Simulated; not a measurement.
# Se4Mo2, PBE: a self-consistent calculation at fixed positions

Program: an electronic-structure code (development build), plane waves with its own PAW datasets. The cell is strained, with displaced atoms. It was generated, and needn't be a real material.

## Input

Lengths are in Å, energies in eV and positions fractional. Keys for the starting density, mixing and convergence are left out.

```yaml
crystal:
  lattice:
    - [1.603574, 2.763035, -0.011273]
    - [-1.586252, 2.753034, 0.005887]
    - [-0.067325, -0.012201, 12.590318]
  atoms:
    - { symbol: Se, position: [0.306246, 0.316878, 0.610403] }
    - { symbol: Se, position: [0.582072, 0.61615, 0.121751] }
    - { symbol: Se, position: [0.389472, 0.380737, 0.867757] }
    - { symbol: Se, position: [0.688768, 0.667401, 0.359029] }
    - { symbol: Mo, position: [0.279076, 0.408903, 0.255765] }
    - { symbol: Mo, position: [0.66875, 0.635551, 0.748873] }
kpoints:
  mp_grid: { grid: [6, 6, 2], shift: [0.5, 0.5, 0.0] }
magnetization:
  spin_polarized: false
scf:
  occupations: { method: fermi_dirac }
  lower_state_search: "off"
hamiltonian:
  pseudopotentials: { kind: paw }
  xc: pbe
basis:
  ecutwfc: 420
```

## Result

- Free energy: -31787.0891 eV per cell, -5297.8482 eV per atom (its zero depends on the PAW datasets)
- Energy extrapolated to zero smearing: -31787.0795 eV per cell
- Valence electrons: 92
- k-points at the start of the run: 36
- Spin: not polarised

Electrons near each atom are the smooth valence density's integral over a sphere (radii in Å: Se 1.40, Mo 1.40). The spheres may overlap, only waves up to 11 Å⁻¹ are summed, and the values aren't ionic charges.

| Atom | Electrons |
|---|---|
| Se 1 | 15.20 |
| Se 2 | 15.36 |
| Se 3 | 15.68 |
| Se 4 | 15.97 |
| Mo 5 | 13.69 |
| Mo 6 | 13.27 |

Long-wave Fourier components of the smooth valence density, as its integral over the cell times exp(-iG·r), in electrons:

| h k l | d, Å | Re | Im |
|---|---|---|---|
| 0 0 1 | 12.590 | -0.68 | -1.37 |
| 0 0 2 | 6.295 | -25.0 | 0.62 |
| 0 0 3 | 4.197 | 0.22 | 3.33 |
| 0 0 4 | 3.147 | -26.7 | -12.3 |
| 1 0 0 | 2.769 | -29.2 | -2.44 |
| 1 1 0 | 2.758 | -14.2 | -0.54 |
| 0 1 0 | 2.754 | -35.1 | 0.90 |
| 1 0 -1 | 2.710 | -15.2 | 1.83 |
| 1 0 1 | 2.698 | 2.38 | -0.27 |
| 1 1 -1 | 2.695 | 24.7 | -0.01 |
| 0 1 1 | 2.695 | 9.78 | 4.13 |
| 1 1 1 | 2.693 | 0.94 | -1.44 |
| 0 1 -1 | 2.686 | -17.4 | -0.46 |
| 1 0 -2 | 2.544 | 11.0 | -2.61 |

This state isn't known to be the ground state.
